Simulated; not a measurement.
# SmNi2Ga2, a composed functional: a self-consistent calculation at fixed positions

Program: an electronic-structure code (development build), plane waves with its own PAW datasets. The cell is a known structure type with other elements put in, then strained and with its atoms displaced. It was generated, and needn't be a real material.

## Input

Lengths are in Å, energies in eV and positions fractional. Keys for the starting density, mixing and convergence are left out.

```yaml
crystal:
  lattice:
    - [0.068675, 4.053158, 0.028031]
    - [4.118937, 0.068675, 0.060881]
    - [2.020869, 2.027334, -4.912657]
  atoms:
    - { symbol: Sm, position: [0.997434, 0.017138, 0.986068] }
    - { symbol: Ni, position: [0.765469, 0.305626, 0.508326] }
    - { symbol: Ni, position: [0.284908, 0.798289, 0.484855] }
    - { symbol: Ga, position: [0.340245, 0.384366, 0.279761] }
    - { symbol: Ga, position: [0.619067, 0.61227, 0.698537] }
kpoints:
  mp_grid: { grid: [5, 5, 4], shift: [0.0, 0.5, 0.5] }
magnetization:
  spin_polarized: false
scf:
  occupations: { method: fermi_dirac }
  lower_state_search: "off"
hamiltonian:
  pseudopotentials: { kind: paw }
  xc: { exchange: { b88: 0.85, pbe: 0.15 }, correlation: pbe }
basis:
  ecutwfc: 420
```

## Result

- Free energy: -27540.1955 eV per cell, -5508.0391 eV per atom (its zero depends on the PAW datasets)
- Energy extrapolated to zero smearing: -27539.7679 eV per cell
- Valence electrons: 78
- k-points at the start of the run: 50
- Spin: not polarised

Electrons near each atom are the smooth valence density's integral over a sphere (radii in Å: Sm 1.40, Ni 1.38, Ga 1.40). The spheres may overlap, only waves up to 11 Å⁻¹ are summed, and the values aren't ionic charges.

| Atom | Electrons |
|---|---|
| Sm 1 | 13.70 |
| Ni 2 | 18.26 |
| Ni 3 | 17.99 |
| Ga 4 | 12.45 |
| Ga 5 | 13.15 |

Long-wave Fourier components of the smooth valence density, as its integral over the cell times exp(-iG·r), in electrons:

| h k l | d, Å | Re | Im |
|---|---|---|---|
| 0 0 1 | 4.955 | -25.5 | 0.01 |
| 0 1 0 | 3.841 | -5.56 | -1.10 |
| 1 0 0 | 3.767 | -4.26 | -1.21 |
| 0 1 1 | 3.762 | 4.28 | -1.80 |
| 1 0 1 | 3.733 | -1.57 | -1.18 |
| 1 1 1 | 2.937 | 1.46 | 15.7 |
| 1 -1 0 | 2.840 | -0.70 | -1.39 |
| 0 1 -1 | 2.614 | 19.9 | -1.80 |
| 1 0 -1 | 2.577 | 25.6 | -0.24 |
| 1 1 0 | 2.560 | 29.0 | -12.4 |
| 1 0 2 | 2.544 | 24.1 | 5.16 |
| 0 1 2 | 2.540 | 19.0 | 4.06 |
| 1 1 2 | 2.494 | 21.7 | -12.0 |
| 0 0 2 | 2.478 | 17.0 | 0.29 |

This state isn't known to be the ground state.
